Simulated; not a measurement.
# TmO6Sr2ReH2Se, PBE: a self-consistent calculation at fixed positions

Program: an electronic-structure code (development build), plane waves with its own PAW datasets. The cell is a stack of two films. It was generated, and needn't be a real material.

## Input

Lengths are in Å, energies in eV and positions fractional. Keys for the starting density, mixing and convergence are left out.

```yaml
crystal:
  lattice:
    - [4.98478, -0.005019, -0.032771]
    - [2.496736, -4.222109, -0.007914]
    - [-0.062088, -0.018532, 9.391592]
  atoms:
    - { symbol: Tm, position: [0.073284, 0.522977, 0.411802] }
    - { symbol: O, position: [0.231419, 0.191247, 0.253761] }
    - { symbol: O, position: [0.898081, 0.356599, 0.581395] }
    - { symbol: O, position: [0.898132, 0.86124, 0.580765] }
    - { symbol: O, position: [0.224095, 0.701826, 0.250439] }
    - { symbol: O, position: [0.727734, 0.704701, 0.252511] }
    - { symbol: O, position: [0.394335, 0.359671, 0.580109] }
    - { symbol: Sr, position: [0.721905, 0.19957, 0.253309] }
    - { symbol: Sr, position: [0.394772, 0.862854, 0.575264] }
    - { symbol: Re, position: [0.394221, 0.868302, 0.082088] }
    - { symbol: H, position: [0.194962, 0.861048, 0.890588] }
    - { symbol: H, position: [0.520109, 0.210717, 0.754337] }
    - { symbol: Se, position: [0.857938, 0.533402, 0.825647] }
kpoints:
  mp_grid: { grid: [4, 4, 2], shift: [0.0, 0.5, 0.0] }
magnetization:
  spin_polarized: false
scf:
  occupations: { method: fermi_dirac }
  lower_state_search: "off"
hamiltonian:
  pseudopotentials: { kind: paw }
  xc: pbe
basis:
  ecutwfc: 420
```

## Result

- Free energy: -39765.2027 eV per cell, -3058.8617 eV per atom (its zero depends on the PAW datasets)
- Energy extrapolated to zero smearing: -39764.9220 eV per cell
- Valence electrons: 112
- k-points at the start of the run: 16
- Spin: not polarised

Electrons near each atom are the smooth valence density's integral over a sphere (radii in Å: Tm 1.40, O 0.95, Sr 1.40, Re 1.40, H 0.66, Se 1.40). The spheres may overlap, only waves up to 11 Å⁻¹ are summed, and the values aren't ionic charges.

| Atom | Electrons |
|---|---|
| Tm 1 | 21.67 |
| O 2 | 5.67 |
| O 3 | 5.50 |
| O 4 | 5.48 |
| O 5 | 5.65 |
| O 6 | 5.66 |
| O 7 | 5.51 |
| Sr 8 | 8.25 |
| Sr 9 | 8.23 |
| Re 10 | 13.21 |
| H 11 | 0.55 |
| H 12 | 0.39 |
| Se 13 | 14.55 |

Long-wave Fourier components of the smooth valence density, as its integral over the cell times exp(-iG·r), in electrons:

| h k l | d, Å | Re | Im |
|---|---|---|---|
| 0 0 1 | 9.391 | -22.5 | -17.1 |
| 0 0 2 | 4.696 | -4.56 | 0.51 |
| 1 1 0 | 4.296 | -24.5 | -8.29 |
| 1 0 0 | 4.288 | 14.7 | -5.25 |
| 0 1 0 | 4.220 | -21.2 | 13.0 |
| 1 0 -1 | 3.920 | -1.72 | 3.74 |
| 1 1 -1 | 3.920 | 0.21 | -19.6 |
| 1 1 1 | 3.893 | 15.9 | -20.9 |
| 1 0 1 | 3.881 | -30.4 | 7.93 |
| 0 1 1 | 3.855 | 16.9 | 0.73 |
| 0 1 -1 | 3.843 | 12.6 | 10.2 |
| 1 0 -2 | 3.188 | 4.33 | -36.7 |
| 1 1 -2 | 3.184 | 8.46 | 20.3 |
| 1 1 2 | 3.155 | -10.9 | -15.4 |

This state isn't known to be the ground state.
